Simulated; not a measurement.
# Hg4F3, PBE: a self-consistent calculation at fixed positions

Program: an electronic-structure code (development build), plane waves with its own PAW datasets. The cell is a crystal's, with a point defect. It was generated, and needn't be a real material.

## Input

Lengths are in Å, energies in eV and positions fractional. Keys for the starting density, mixing and convergence are left out.

```yaml
crystal:
  lattice:
    - [-0.005791, 7.242389, -0.007731]
    - [3.718019, -0.002895, 0.09081]
    - [1.722339, 1.814906, -5.357742]
  atoms:
    - { symbol: Hg, position: [0.039616, 0.139535, 0.744268] }
    - { symbol: Hg, position: [0.533819, 0.030027, 0.772308] }
    - { symbol: Hg, position: [0.407146, 0.951294, 0.241396] }
    - { symbol: Hg, position: [0.939375, 0.913011, 0.191321] }
    - { symbol: F, position: [0.148056, 0.355789, 0.341573] }
    - { symbol: F, position: [0.380238, 0.712567, 0.630723] }
    - { symbol: F, position: [0.772414, 0.641962, 0.648853] }
kpoints:
  mp_grid: { grid: [3, 5, 4], shift: [0.5, 0.0, 0.5] }
magnetization:
  spin_polarized: false
scf:
  occupations: { method: fermi_dirac }
  lower_state_search: "off"
hamiltonian:
  pseudopotentials: { kind: paw }
  xc: pbe
total_charge: 1
basis:
  ecutwfc: 420
```

## Result

- Free energy: -57685.3567 eV per cell, -8240.7652 eV per atom (its zero depends on the PAW datasets)
- Energy extrapolated to zero smearing: -57685.3490 eV per cell
- Valence electrons: 100
- k-points at the start of the run: 30
- Spin: not polarised

Electrons near each atom are the smooth valence density's integral over a sphere (radii in Å: Hg 1.40, F 0.96). The spheres may overlap, only waves up to 11 Å⁻¹ are summed, and the values aren't ionic charges.

| Atom | Electrons |
|---|---|
| Hg 1 | 18.49 |
| Hg 2 | 18.47 |
| Hg 3 | 18.48 |
| Hg 4 | 18.45 |
| F 5 | 6.62 |
| F 6 | 6.66 |
| F 7 | 6.59 |

Long-wave Fourier components of the smooth valence density, as its integral over the cell times exp(-iG·r), in electrons:

| h k l | d, Å | Re | Im |
|---|---|---|---|
| 1 0 0 | 6.862 | 1.53 | -7.18 |
| 0 0 1 | 5.396 | -2.73 | 5.58 |
| 1 0 1 | 5.110 | -6.57 | -2.07 |
| 1 0 -1 | 3.705 | 10.4 | 9.81 |
| 0 1 0 | 3.567 | 39.7 | 3.78 |
| 0 1 1 | 3.460 | 24.3 | -4.13 |
| 2 0 1 | 3.435 | 32.8 | 8.63 |
| 2 0 0 | 3.431 | 33.2 | 11.8 |
| 1 -1 0 | 3.291 | 0.38 | 8.58 |
| 1 1 1 | 3.244 | 14.4 | 7.10 |
| 1 1 0 | 3.052 | -12.2 | -11.9 |
| 1 -1 -1 | 2.955 | 9.04 | -2.96 |
| 1 0 2 | 2.839 | 6.84 | -0.08 |
| 0 0 2 | 2.698 | -45.8 | -11.9 |

This state isn't known to be the ground state.
